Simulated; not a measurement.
# AsSn3, HSE06: a self-consistent calculation at fixed positions

Program: an electronic-structure code (development build), plane waves with its own PAW datasets. The cell is a known structure type with other elements put in, at an estimated volume. It was generated, and needn't be a real material.

## Input

Lengths are in Å, energies in eV and positions fractional. Keys for the starting density, mixing and convergence are left out.

```yaml
crystal:
  lattice:
    - [4.589214, 0.0, 0.0]
    - [0.0, 4.589214, 0.0]
    - [0.0, 0.0, 4.589214]
  atoms:
    - { symbol: As, position: [0.0, 0.0, 0.0] }
    - { symbol: Sn, position: [0.0, 0.5, 0.5] }
    - { symbol: Sn, position: [0.5, 0.0, 0.5] }
    - { symbol: Sn, position: [0.5, 0.5, 0.0] }
kpoints:
  mp_grid: { grid: [2, 2, 2], shift: [0, 0, 0] }
magnetization:
  spin_polarized: false
scf:
  occupations: { method: cold, width: 0.0881 }
hamiltonian:
  pseudopotentials: { kind: paw }
  xc: hse06
basis:
  ecutwfc: 420
```

## Result

The hybrid ran on the mesh above. Its free energy and density were then corrected to a 4×4×4 mesh, by adding the change that a PBE run showed between the two meshes.

- Free energy: -22941.2035 eV per cell, -5735.3009 eV per atom (its zero depends on the PAW datasets)
- Valence electrons: 57
- k-points at the start of the run: 4
- Spin: not polarised

Electrons near each atom are the smooth valence density's integral over a sphere (radii in Å: As 1.40, Sn 1.40). The spheres may overlap, only waves up to 11 Å⁻¹ are summed, and the values aren't ionic charges.

| Atom | Electrons |
|---|---|
| As 1 | 13.78 |
| Sn 2 | 12.13 |
| Sn 3 | 12.13 |
| Sn 4 | 12.13 |

Long-wave Fourier components of the smooth valence density, as its integral over the cell times exp(-iG·r), in electrons:

| h k l | d, Å | Re | Im |
|---|---|---|---|
| 0 0 1 | 4.589 | 1.65 | 0.00 |
| 0 1 0 | 4.589 | 1.65 | 0.00 |
| 1 0 0 | 4.589 | 1.65 | 0.00 |
| 0 1 1 | 3.245 | 1.90 | 0.00 |
| 0 1 -1 | 3.245 | 1.90 | 0.00 |
| 1 0 1 | 3.245 | 1.90 | 0.00 |
| 1 0 -1 | 3.245 | 1.90 | 0.00 |
| 1 1 0 | 3.245 | 1.90 | 0.00 |
| 1 -1 0 | 3.245 | 1.90 | 0.00 |
| 1 1 1 | 2.650 | 30.8 | 0.00 |
| 1 1 -1 | 2.650 | 30.8 | 0.00 |
| 1 -1 1 | 2.650 | 30.8 | 0.00 |
| 1 -1 -1 | 2.650 | 30.8 | 0.00 |
| 0 0 2 | 2.295 | 26.7 | 0.00 |

This state isn't known to be the ground state.
